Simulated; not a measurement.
# NdBi2O4Br, r2SCAN: a self-consistent calculation at fixed positions

Program: an electronic-structure code (development build), plane waves with its own PAW datasets. The cell is strained, with displaced atoms. It was generated, and needn't be a real material.

## Input

Lengths are in Å, energies in eV and positions fractional. Keys for the starting density, mixing and convergence are left out.

```yaml
crystal:
  lattice:
    - [3.912161, -0.01635, 0.05659]
    - [-0.01635, 3.978858, 0.080003]
    - [0.132832, 0.187791, 9.374602]
  atoms:
    - { symbol: Nd, position: [0.998495, 0.003274, 0.996445] }
    - { symbol: Bi, position: [0.509781, 0.510286, 0.719806] }
    - { symbol: Bi, position: [0.492936, 0.508176, 0.273403] }
    - { symbol: O, position: [0.495837, 0.986146, 0.844776] }
    - { symbol: O, position: [0.983291, 0.505072, 0.83933] }
    - { symbol: O, position: [0.501224, 0.989439, 0.162331] }
    - { symbol: O, position: [0.980814, 0.513268, 0.158418] }
    - { symbol: Br, position: [0.006083, 0.99843, 0.499476] }
kpoints:
  mp_grid: { grid: [5, 5, 2], shift: [0.5, 0.5, 0.5] }
magnetization:
  spin_polarized: false
scf:
  occupations: { method: cold, width: 0.0778 }
hamiltonian:
  pseudopotentials: { kind: paw }
  xc: r2scan
basis:
  ecutwfc: 500
```

## Result

- Free energy: -37237.5560 eV per cell, -4654.6945 eV per atom (its zero depends on the PAW datasets)
- Energy extrapolated to zero smearing: -37237.5571 eV per cell
- Valence electrons: 75
- k-points at the start of the run: 25
- Spin: not polarised

Electrons near each atom are the smooth valence density's integral over a sphere (radii in Å: Nd 1.40, Bi 1.40, O 0.95, Br 1.40). The spheres may overlap, only waves up to 11 Å⁻¹ are summed, and the values aren't ionic charges.

| Atom | Electrons |
|---|---|
| Nd 1 | 11.46 |
| Bi 2 | 12.63 |
| Bi 3 | 12.72 |
| O 4 | 5.69 |
| O 5 | 5.70 |
| O 6 | 5.71 |
| O 7 | 5.71 |
| Br 8 | 6.10 |

Long-wave Fourier components of the smooth valence density, as its integral over the cell times exp(-iG·r), in electrons:

| h k l | d, Å | Re | Im |
|---|---|---|---|
| 0 0 1 | 9.366 | 14.3 | 0.05 |
| 0 0 2 | 4.683 | -15.0 | -0.27 |
| 0 1 0 | 3.976 | -6.72 | 2.39 |
| 1 0 0 | 3.911 | -6.76 | 1.14 |
| 0 1 1 | 3.714 | 7.56 | 0.42 |
| 1 0 1 | 3.647 | 6.59 | 1.18 |
| 0 1 -1 | 3.608 | 7.41 | 0.30 |
| 1 0 -1 | 3.572 | 8.02 | 0.33 |
| 0 0 3 | 3.122 | -6.77 | 1.38 |
| 0 1 2 | 3.093 | 25.3 | -0.32 |
| 1 0 2 | 3.045 | 25.0 | 0.17 |
| 0 1 -2 | 2.973 | 23.7 | -2.53 |
| 1 0 -2 | 2.960 | 23.2 | -1.22 |
| 1 -1 0 | 2.801 | 5.77 | -0.11 |

This state isn't known to be the ground state.
